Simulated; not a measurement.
# Dy2Sb2Pt2, r2SCAN: a self-consistent calculation at fixed positions

Program: an electronic-structure code (development build), plane waves with its own PAW datasets. The cell is a known structure type with other elements put in, at an estimated volume. It was generated, and needn't be a real material.

## Input

Lengths are in Å, energies in eV and positions fractional. Keys for the starting density, mixing and convergence are left out.

```yaml
crystal:
  lattice:
    - [0.0, 6.53320858, 6.53320858]
    - [3.26660429, 0.0, 3.26660429]
    - [3.26660429, 3.26660429, 0.0]
  atoms:
    - { symbol: Dy, position: [0.25, 0.5, 0.5], spin: 5.0 }
    - { symbol: Dy, position: [0.75, 0.5, 0.5], spin: -5.0 }
    - { symbol: Sb, position: [0.0, 0.0, 0.0] }
    - { symbol: Sb, position: [0.5, 0.0, 0.0] }
    - { symbol: Pt, position: [0.125, 0.25, 0.25] }
    - { symbol: Pt, position: [0.625, 0.25, 0.25] }
kpoints:
  mp_grid: { grid: [3, 5, 5], shift: [0.5, 0.5, 0.5] }
magnetization:
  spin_polarized: true
scf:
  occupations: { method: fermi_dirac, width: 0.0212 }
hamiltonian:
  pseudopotentials: { kind: paw }
  xc: r2scan
basis:
  ecutwfc: 500
```

## Result

- Free energy: -59315.9479 eV per cell, -9885.9913 eV per atom (its zero depends on the PAW datasets)
- Energy extrapolated to zero smearing: -59315.9455 eV per cell
- Valence electrons: 106
- k-points at the start of the run: 38 (the crystal's symmetry wasn't imposed)
- Spin: collinear
- Total spin moment of the cell: about 0.0 μB

Electrons near each atom are the smooth valence density's integral over a sphere (radii in Å: Dy 1.40, Sb 1.40, Pt 1.40). The spheres may overlap, only waves up to 11 Å⁻¹ are summed, and the values aren't ionic charges. The spin moments are the program's own, from other spheres that don't overlap.

| Atom | Electrons | Spin moment, μB |
|---|---|---|
| Dy 1 | 17.84 | 4.94 |
| Dy 2 | 17.84 | -4.94 |
| Sb 3 | 13.21 | -0.01 |
| Sb 4 | 13.21 | 0.01 |
| Pt 5 | 17.21 | -0.01 |
| Pt 6 | 17.21 | 0.01 |

Long-wave Fourier components of the smooth valence density, as its integral over the cell times exp(-iG·r), in electrons:

| h k l | d, Å | Re | Im |
|---|---|---|---|
| 0 0 1 | 3.772 | -7.94 | -26.1 |
| 0 1 0 | 3.772 | -7.96 | -26.1 |
| 2 0 0 | 3.772 | -7.94 | -26.1 |
| 2 1 1 | 3.772 | -7.94 | 26.1 |
| 0 1 1 | 3.267 | 22.0 | 0.01 |
| 2 0 1 | 3.267 | 22.0 | -0.01 |
| 2 1 0 | 3.267 | 22.0 | 0.01 |
| 0 1 -1 | 2.310 | 49.8 | 0.02 |
| 2 0 -1 | 2.310 | 49.8 | 0.00 |
| 2 1 2 | 2.310 | 49.8 | 0.00 |
| 2 2 1 | 2.310 | 49.8 | 0.01 |
| 2 -1 0 | 2.310 | 49.8 | -0.02 |
| 4 1 1 | 2.310 | 49.8 | 0.00 |
| 0 1 2 | 1.970 | -5.28 | 12.2 |

This state isn't known to be the ground state. An open f shell has many self-consistent states, and a run often ends in a higher one.
